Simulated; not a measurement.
# O8Cd4Sn2, r2SCAN: a self-consistent calculation at fixed positions

Program: an electronic-structure code (development build), plane waves with its own PAW datasets. The cell matches entry 1522049 of the Crystallography Open Database, at 1.025 times its volume per atom.

## Input

Lengths are in Å, energies in eV and positions fractional. Keys for the starting density, mixing and convergence are left out.

```yaml
crystal:
  lattice:
    - [5.591788, 0.0, 0.0]
    - [0.0, 9.969635, 0.0]
    - [0.0, 0.0, 3.219361]
  atoms:
    - { symbol: O, position: [0.37, 0.31, 0.0] }
    - { symbol: O, position: [0.63, 0.69, 0.0] }
    - { symbol: O, position: [0.87, 0.19, 0.0] }
    - { symbol: O, position: [0.13, 0.81, 0.0] }
    - { symbol: Cd, position: [0.058, 0.32, 0.5] }
    - { symbol: Cd, position: [0.942, 0.68, 0.5] }
    - { symbol: Cd, position: [0.558, 0.18, 0.5] }
    - { symbol: Cd, position: [0.442, 0.82, 0.5] }
    - { symbol: Sn, position: [0.0, 0.0, 0.0] }
    - { symbol: Sn, position: [0.5, 0.5, 0.0] }
    - { symbol: O, position: [0.21, 0.05, 0.5] }
    - { symbol: O, position: [0.79, 0.95, 0.5] }
    - { symbol: O, position: [0.71, 0.45, 0.5] }
    - { symbol: O, position: [0.29, 0.55, 0.5] }
kpoints:
  mp_grid: { grid: [3, 2, 6], shift: [0.5, 0.0, 0.0] }
magnetization:
  spin_polarized: false
scf:
  occupations: { method: cold, width: 0.1417 }
  lower_state_search: "off"
hamiltonian:
  pseudopotentials: { kind: paw }
  xc: r2scan
basis:
  ecutwfc: 500
```

## Result

- Free energy: -49698.9657 eV per cell, -3549.9261 eV per atom (its zero depends on the PAW datasets)
- Energy extrapolated to zero smearing: -49698.9657 eV per cell
- Valence electrons: 156
- k-points at the start of the run: 16
- Spin: not polarised

Electrons near each atom are the smooth valence density's integral over a sphere (radii in Å: O 0.95, Cd 1.40, Sn 1.40). The spheres may overlap, only waves up to 11 Å⁻¹ are summed, and the values aren't ionic charges.

| Atom | Electrons |
|---|---|
| O 1 | 5.71 |
| O 2 | 5.71 |
| O 3 | 5.71 |
| O 4 | 5.71 |
| Cd 5 | 18.62 |
| Cd 6 | 18.62 |
| Cd 7 | 18.62 |
| Cd 8 | 18.62 |
| Sn 9 | 12.84 |
| Sn 10 | 12.84 |
| O 11 | 5.75 |
| O 12 | 5.75 |
| O 13 | 5.75 |
| O 14 | 5.75 |

Long-wave Fourier components of the smooth valence density, as its integral over the cell times exp(-iG·r), in electrons:

| h k l | d, Å | Re | Im |
|---|---|---|---|
| 0 2 0 | 4.985 | -19.6 | 0.00 |
| 1 1 0 | 4.877 | 5.71 | 0.00 |
| 1 -1 0 | 4.877 | 5.71 | 0.00 |
| 1 2 0 | 3.721 | 15.3 | 0.00 |
| 1 -2 0 | 3.721 | -15.3 | 0.00 |
| 0 0 1 | 3.219 | -39.4 | 0.00 |
| 1 3 0 | 2.857 | 54.3 | 0.00 |
| 1 -3 0 | 2.857 | 54.3 | 0.00 |
| 2 0 0 | 2.796 | 37.2 | 0.00 |
| 0 2 1 | 2.704 | 20.6 | 0.00 |
| 0 2 -1 | 2.704 | 20.6 | 0.00 |
| 2 1 0 | 2.692 | -17.0 | 0.00 |
| 2 -1 0 | 2.692 | 17.0 | 0.00 |
| 1 1 1 | 2.687 | 34.9 | 0.00 |

This state isn't known to be the ground state.
